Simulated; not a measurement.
# BSiIr2Nd, r2SCAN: a self-consistent calculation at fixed positions

Program: an electronic-structure code (development build), plane waves with its own PAW datasets. The cell is a crystal's, with a point defect. It was generated, and needn't be a real material.

## Input

Lengths are in Å, energies in eV and positions fractional. Keys for the starting density, mixing and convergence are left out.

```yaml
crystal:
  lattice:
    - [-0.008194, 3.959764, -0.03905]
    - [3.984638, -0.008194, -0.106579]
    - [2.120165, 2.024128, -4.924663]
  atoms:
    - { symbol: B, position: [0.368411, 0.361505, 0.249109] }
    - { symbol: Si, position: [0.652323, 0.65237, 0.739247] }
    - { symbol: Ir, position: [0.782413, 0.285933, 0.473047] }
    - { symbol: Ir, position: [0.285283, 0.746639, 0.490537] }
    - { symbol: Nd, position: [0.981612, 0.019724, 0.011398] }
kpoints:
  mp_grid: { grid: [5, 5, 4], shift: [0.5, 0.5, 0.5] }
magnetization:
  spin_polarized: false
scf:
  occupations: { method: fermi_dirac, width: 0.0506 }
  lower_state_search: standard
hamiltonian:
  pseudopotentials: { kind: paw }
  xc: r2scan
basis:
  ecutwfc: 500
```

## Result

- Free energy: -32039.5994 eV per cell, -6407.9199 eV per atom (its zero depends on the PAW datasets)
- Energy extrapolated to zero smearing: -32039.5541 eV per cell
- Valence electrons: 55
- k-points at the start of the run: 50
- Spin: not polarised

Electrons near each atom are the smooth valence density's integral over a sphere (radii in Å: B 1.15, Si 1.40, Ir 1.40, Nd 1.40). The spheres may overlap, only waves up to 11 Å⁻¹ are summed, and the values aren't ionic charges.

| Atom | Electrons |
|---|---|
| B 1 | 2.78 |
| Si 2 | 4.20 |
| Ir 3 | 16.37 |
| Ir 4 | 16.38 |
| Nd 5 | 11.62 |

Long-wave Fourier components of the smooth valence density, as its integral over the cell times exp(-iG·r), in electrons:

| h k l | d, Å | Re | Im |
|---|---|---|---|
| 0 0 1 | 4.846 | -17.3 | -3.59 |
| 0 1 1 | 3.754 | 7.04 | -1.60 |
| 1 0 1 | 3.691 | 7.07 | 0.33 |
| 1 0 0 | 3.640 | 5.71 | 1.11 |
| 0 1 0 | 3.614 | 3.04 | -0.67 |
| 1 -1 0 | 2.814 | -10.6 | 3.45 |
| 1 1 1 | 2.800 | -10.3 | 3.18 |
| 0 1 2 | 2.577 | 5.91 | -1.07 |
| 1 0 2 | 2.528 | 4.14 | 0.16 |
| 1 1 2 | 2.481 | 21.0 | -2.56 |
| 1 0 -1 | 2.479 | 5.20 | 0.77 |
| 1 -1 -1 | 2.459 | 19.9 | -1.63 |
| 0 1 -1 | 2.445 | 8.55 | -1.22 |
| 0 0 2 | 2.423 | 18.0 | 2.58 |

This state isn't known to be the ground state.
